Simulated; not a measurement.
# S, r2SCAN: a self-consistent calculation at fixed positions

Program: an electronic-structure code (development build), plane waves with its own PAW datasets. The system is an isolated atom, molecule or cluster in a periodic box.

## Input

Lengths are in Å, energies in eV and positions fractional. Keys for the starting density, mixing and convergence are left out.

```yaml
crystal:
  lattice:
    - [8.293765, 0.0, 0.0]
    - [0.0, 9.382337, 0.0]
    - [0.0, 0.0, 8.660163]
  atoms:
    - { symbol: S, position: [0.626833, 0.017951, 0.122407] }
kpoints:
  mp_grid: { grid: [1, 1, 1], shift: [0.0, 0.0, 0.0] }
magnetization:
  spin_polarized: false
scf:
  occupations: { method: fermi_dirac, width: 0.0121 }
  lower_state_search: "off"
hamiltonian:
  pseudopotentials: { kind: paw }
  xc: r2scan
basis:
  ecutwfc: 500
```

## Result

- Free energy: -901.3701 eV per cell, -901.3701 eV per atom (its zero depends on the PAW datasets)
- Energy extrapolated to zero smearing: -901.3470 eV per cell
- Valence electrons: 6
- k-points at the start of the run: 1
- Spin: not polarised

Electrons near each atom are the smooth valence density's integral over a sphere (radii in Å: S 1.32). The spheres may overlap, only waves up to 11 Å⁻¹ are summed, and the values aren't ionic charges.

| Atom | Electrons |
|---|---|
| S 1 | 4.69 |

Long-wave Fourier components of the smooth valence density, as its integral over the cell times exp(-iG·r), in electrons:

| h k l | d, Å | Re | Im |
|---|---|---|---|
| 0 1 0 | 9.382 | 5.43 | -0.61 |
| 0 0 1 | 8.660 | 3.86 | -3.74 |
| 1 0 0 | 8.294 | -3.72 | 3.80 |
| 0 1 1 | 6.364 | 3.11 | -3.78 |
| 0 1 -1 | 6.364 | 3.88 | 2.99 |
| 1 1 0 | 6.214 | -2.98 | 3.83 |
| 1 -1 0 | 6.214 | -3.76 | 3.07 |
| 1 0 1 | 5.990 | -0.02 | 4.77 |
| 1 0 -1 | 5.990 | -4.77 | 0.13 |
| 1 1 1 | 5.049 | 0.47 | 4.33 |
| 1 1 -1 | 5.049 | -4.31 | 0.61 |
| 1 -1 1 | 5.049 | -0.51 | 4.32 |
| 1 -1 -1 | 5.049 | -4.34 | -0.37 |
| 0 2 0 | 4.691 | 4.04 | -0.93 |

This state isn't known to be the ground state.
